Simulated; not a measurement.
# Fe2Ga4, PBE: a self-consistent calculation at fixed positions

Program: an electronic-structure code (development build), plane waves with its own PAW datasets. The cell is a known structure type with other elements put in, then strained and with its atoms displaced. It was generated, and needn't be a real material.

## Input

Lengths are in Å, energies in eV and positions fractional. Keys for the starting density, mixing and convergence are left out.

```yaml
crystal:
  lattice:
    - [5.204111, -0.003781, -0.064449]
    - [-0.004238, 5.818196, 0.03615]
    - [-0.035328, 0.01768, 2.880127]
  atoms:
    - { symbol: Fe, position: [0.981432, 0.011324, 0.001187] }
    - { symbol: Fe, position: [0.509295, 0.502353, 0.525373] }
    - { symbol: Ga, position: [0.183849, 0.365047, 0.969066] }
    - { symbol: Ga, position: [0.815234, 0.64803, 0.975236] }
    - { symbol: Ga, position: [0.306623, 0.826411, 0.504256] }
    - { symbol: Ga, position: [0.675165, 0.139509, 0.530013] }
kpoints:
  mp_grid: { grid: [4, 3, 6], shift: [0.0, 0.5, 0.5] }
magnetization:
  spin_polarized: false
scf:
  occupations: { method: fermi_dirac }
  lower_state_search: "off"
hamiltonian:
  pseudopotentials: { kind: paw }
  xc: pbe
basis:
  ecutwfc: 420
```

## Result

- Free energy: -24090.0951 eV per cell, -4015.0159 eV per atom (its zero depends on the PAW datasets)
- Energy extrapolated to zero smearing: -24089.9755 eV per cell
- Valence electrons: 84
- k-points at the start of the run: 36
- Spin: not polarised

Electrons near each atom are the smooth valence density's integral over a sphere (radii in Å: Fe 1.40, Ga 1.40). The spheres may overlap, only waves up to 11 Å⁻¹ are summed, and the values aren't ionic charges.

| Atom | Electrons |
|---|---|
| Fe 1 | 16.18 |
| Fe 2 | 16.37 |
| Ga 3 | 12.31 |
| Ga 4 | 12.40 |
| Ga 5 | 12.32 |
| Ga 6 | 12.39 |

Long-wave Fourier components of the smooth valence density, as its integral over the cell times exp(-iG·r), in electrons:

| h k l | d, Å | Re | Im |
|---|---|---|---|
| 0 1 0 | 5.818 | -1.87 | 1.16 |
| 1 0 0 | 5.203 | -0.07 | 2.00 |
| 1 -1 0 | 3.881 | 15.1 | 3.32 |
| 1 1 0 | 3.876 | 17.2 | 2.22 |
| 0 2 0 | 2.909 | 12.0 | -3.12 |
| 0 0 1 | 2.879 | 0.01 | 6.75 |
| 2 0 0 | 2.602 | -1.98 | -0.10 |
| 0 1 1 | 2.593 | 2.56 | -4.03 |
| 0 1 -1 | 2.568 | 0.25 | 0.95 |
| 1 0 -1 | 2.546 | 34.4 | 2.58 |
| 1 -2 0 | 2.540 | -27.5 | 3.31 |
| 1 2 0 | 2.538 | 29.2 | 4.05 |
| 1 0 1 | 2.493 | 32.0 | -0.12 |
| 2 -1 0 | 2.376 | 18.9 | 4.66 |

This state isn't known to be the ground state.
